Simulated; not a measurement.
# HgO2Rb2, r2SCAN: a self-consistent calculation at fixed positions

Program: an electronic-structure code (development build), plane waves with its own PAW datasets. The cell is a known structure type with other elements put in, at an estimated volume, with no exact symmetry. It was generated, and needn't be a real material.

## Input

Lengths are in Å, energies in eV and positions fractional. Keys for the starting density, mixing and convergence are left out.

```yaml
crystal:
  lattice:
    - [0.00992216, 4.02664378, 0.03463167]
    - [4.06187896, 0.00992216, -0.02501076]
    - [2.07892153, 1.95871385, -7.08670463]
  atoms:
    - { symbol: Hg, position: [0.056605, 0.01248, 0.98586] }
    - { symbol: O, position: [0.197383, 0.095134, 0.721206] }
    - { symbol: O, position: [0.771321, 0.85873, 0.270673] }
    - { symbol: Rb, position: [0.306019, 0.314627, 0.363422] }
    - { symbol: Rb, position: [0.697568, 0.639886, 0.674885] }
kpoints:
  mp_grid: { grid: [5, 5, 3], shift: [0.5, 0.0, 0.0] }
magnetization:
  spin_polarized: false
scf:
  occupations: { method: fermi_dirac }
  lower_state_search: "off"
hamiltonian:
  pseudopotentials: { kind: paw }
  xc: r2scan
basis:
  ecutwfc: 500
```

## Result

- Free energy: -21520.9752 eV per cell, -4304.1950 eV per atom (its zero depends on the PAW datasets)
- Energy extrapolated to zero smearing: -21520.9752 eV per cell
- Valence electrons: 50
- k-points at the start of the run: 38
- Spin: not polarised

Electrons near each atom are the smooth valence density's integral over a sphere (radii in Å: Hg 1.40, O 0.95, Rb 1.40). The spheres may overlap, only waves up to 11 Å⁻¹ are summed, and the values aren't ionic charges.

| Atom | Electrons |
|---|---|
| Hg 1 | 18.86 |
| O 2 | 5.69 |
| O 3 | 5.54 |
| Rb 4 | 7.52 |
| Rb 5 | 7.51 |

Long-wave Fourier components of the smooth valence density, as the integral over the cell of the density times exp(-iG·r), in electrons:

| h k l | d, Å | Re | Im |
|---|---|---|---|
| 0 0 1 | 7.090 | 7.79 | 2.49 |
| 0 1 1 | 3.917 | 16.0 | 1.04 |
| 0 1 0 | 3.892 | 16.8 | -0.89 |
| 1 0 0 | 3.891 | 12.6 | -4.89 |
| 1 0 1 | 3.856 | 17.4 | -1.86 |
| 0 0 2 | 3.545 | 0.37 | 2.88 |
| 0 1 2 | 3.099 | 13.0 | -1.25 |
| 1 0 -1 | 3.091 | 10.6 | -5.25 |
| 0 1 -1 | 3.062 | 13.6 | -0.73 |
| 1 0 2 | 3.040 | 15.9 | -5.04 |
| 1 1 1 | 2.867 | 27.0 | -1.81 |
| 1 -1 0 | 2.852 | 26.2 | -4.78 |
| 1 -1 -1 | 2.665 | -0.31 | -3.45 |
| 1 1 0 | 2.661 | 1.74 | -6.28 |

This state isn't known to be the ground state.
